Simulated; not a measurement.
# KNi2Ru2, HSE06: a self-consistent calculation at fixed positions

Program: an electronic-structure code (development build), plane waves with its own PAW datasets. The cell is a known structure type with other elements put in, then strained and with its atoms displaced. It was generated, and needn't be a real material.

## Input

Lengths are in Å, energies in eV and positions fractional. Keys for the starting density, mixing and convergence are left out.

```yaml
crystal:
  lattice:
    - [-2.584902, 2.694766, -0.049496]
    - [2.46714, -0.236028, 6.292814]
    - [2.453321, 2.563833, -0.092574]
  atoms:
    - { symbol: K, position: [0.499005, 0.002658, 0.523798] }
    - { symbol: Ni, position: [0.240921, 0.502509, 0.243731] }
    - { symbol: Ni, position: [0.759919, 0.492637, 0.739349] }
    - { symbol: Ru, position: [0.138542, 0.281531, 0.85626] }
    - { symbol: Ru, position: [0.860521, 0.720073, 0.159696] }
kpoints:
  mp_grid: { grid: [3, 2, 3], shift: [0, 0, 0] }
magnetization:
  spin_polarized: false
scf:
  occupations: { method: fermi_dirac }
hamiltonian:
  pseudopotentials: { kind: paw }
  xc: hse06
basis:
  ecutwfc: 420
```

## Result

The hybrid ran on the mesh above. Its free energy and density were then corrected to a 5×3×5 mesh, by adding the change that a PBE run showed between the two meshes.

- Free energy: -24966.9433 eV per cell, -4993.3887 eV per atom (its zero depends on the PAW datasets)
- Valence electrons: 77
- k-points at the start of the run: 10
- Spin: not polarised

Electrons near each atom are the smooth valence density's integral over a sphere (radii in Å: K 1.40, Ni 1.38, Ru 1.40). The spheres may overlap, only waves up to 11 Å⁻¹ are summed, and the values aren't ionic charges.

| Atom | Electrons |
|---|---|
| K 1 | 8.00 |
| Ni 2 | 18.40 |
| Ni 3 | 18.38 |
| Ru 4 | 15.34 |
| Ru 5 | 15.26 |

Long-wave Fourier components of the smooth valence density, as its integral over the cell times exp(-iG·r), in electrons:

| h k l | d, Å | Re | Im |
|---|---|---|---|
| 0 1 0 | 6.307 | -31.4 | -0.61 |
| 1 -1 0 | 3.601 | 5.51 | 0.03 |
| 1 0 0 | 3.553 | 10.1 | 0.02 |
| 0 0 1 | 3.455 | 6.53 | 0.19 |
| 0 1 1 | 3.366 | 10.4 | 0.18 |
| 0 2 0 | 3.153 | 14.4 | 0.86 |
| 1 -2 0 | 2.825 | -17.7 | -0.51 |
| 0 1 -1 | 2.778 | -21.4 | -1.31 |
| 1 1 0 | 2.756 | -20.9 | 0.06 |
| 0 2 1 | 2.644 | -20.6 | 1.46 |
| 1 0 1 | 2.624 | -4.10 | -2.77 |
| 1 -1 -1 | 2.516 | -4.38 | 3.41 |
| 1 -1 1 | 2.471 | 24.2 | 0.53 |
| 1 1 1 | 2.377 | 26.0 | 1.01 |

This state isn't known to be the ground state.
